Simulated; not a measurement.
# Cs2Au2Te2, a composed functional: a self-consistent calculation at fixed positions

Program: an electronic-structure code (development build), plane waves with its own PAW datasets. The cell is strained, with displaced atoms. It was generated, and needn't be a real material.

## Input

Lengths are in Å, energies in eV and positions fractional. Keys for the starting density, mixing and convergence are left out.

```yaml
crystal:
  lattice:
    - [6.16908, -0.136437, -0.023574]
    - [-0.117018, 5.346951, -0.0038]
    - [-0.027222, -0.005116, 7.374556]
  atoms:
    - { symbol: Cs, position: [0.2479, 0.497662, 0.719734] }
    - { symbol: Cs, position: [0.751558, 0.506638, 0.284706] }
    - { symbol: Au, position: [0.989548, 0.000616, 0.991225] }
    - { symbol: Au, position: [0.494519, 0.009097, 0.001265] }
    - { symbol: Te, position: [0.249262, 0.989966, 0.298949] }
    - { symbol: Te, position: [0.749749, 0.013258, 0.711614] }
kpoints:
  mp_grid: { grid: [3, 4, 3], shift: [0.0, 0.0, 0.0] }
magnetization:
  spin_polarized: false
scf:
  occupations: { method: fermi_dirac }
  lower_state_search: "off"
hamiltonian:
  pseudopotentials: { kind: paw }
  xc:
    exchange: { pbe: { weight: 1.0, kappa: 1.098, mu: 0.182 } }
    correlation: pbe
basis:
  ecutwfc: 420
```

## Result

- Free energy: -51367.2441 eV per cell, -8561.2074 eV per atom (its zero depends on the PAW datasets)
- Energy extrapolated to zero smearing: -51367.2440 eV per cell
- Valence electrons: 88
- k-points at the start of the run: 19
- Spin: not polarised

Electrons near each atom are the smooth valence density's integral over a sphere (radii in Å: Cs 1.40, Au 1.40, Te 1.40). The spheres may overlap, only waves up to 11 Å⁻¹ are summed, and the values aren't ionic charges.

| Atom | Electrons |
|---|---|
| Cs 1 | 6.69 |
| Cs 2 | 6.69 |
| Au 3 | 17.86 |
| Au 4 | 17.83 |
| Te 5 | 14.12 |
| Te 6 | 14.20 |

Long-wave Fourier components of the smooth valence density, as the integral over the cell of the density times exp(-iG·r), in electrons:

| h k l | d, Å | Re | Im |
|---|---|---|---|
| 0 0 1 | 7.374 | 24.1 | 1.11 |
| 1 0 0 | 6.165 | 0.17 | 0.51 |
| 0 1 0 | 5.343 | 46.7 | -1.09 |
| 1 0 -1 | 4.747 | 13.6 | 0.23 |
| 1 0 1 | 4.712 | -13.8 | 2.06 |
| 0 1 -1 | 4.330 | 23.3 | -1.79 |
| 0 1 1 | 4.323 | 27.3 | -0.07 |
| 1 -1 0 | 4.128 | -1.50 | -0.34 |
| 1 1 0 | 3.952 | 1.32 | 1.19 |
| 0 0 2 | 3.687 | 0.56 | 2.79 |
| 1 -1 -1 | 3.608 | 29.2 | 0.06 |
| 1 -1 1 | 3.596 | -28.3 | 0.95 |
| 1 1 -1 | 3.492 | 27.5 | 0.83 |
| 1 1 1 | 3.475 | -28.2 | 2.97 |

This state isn't known to be the ground state.
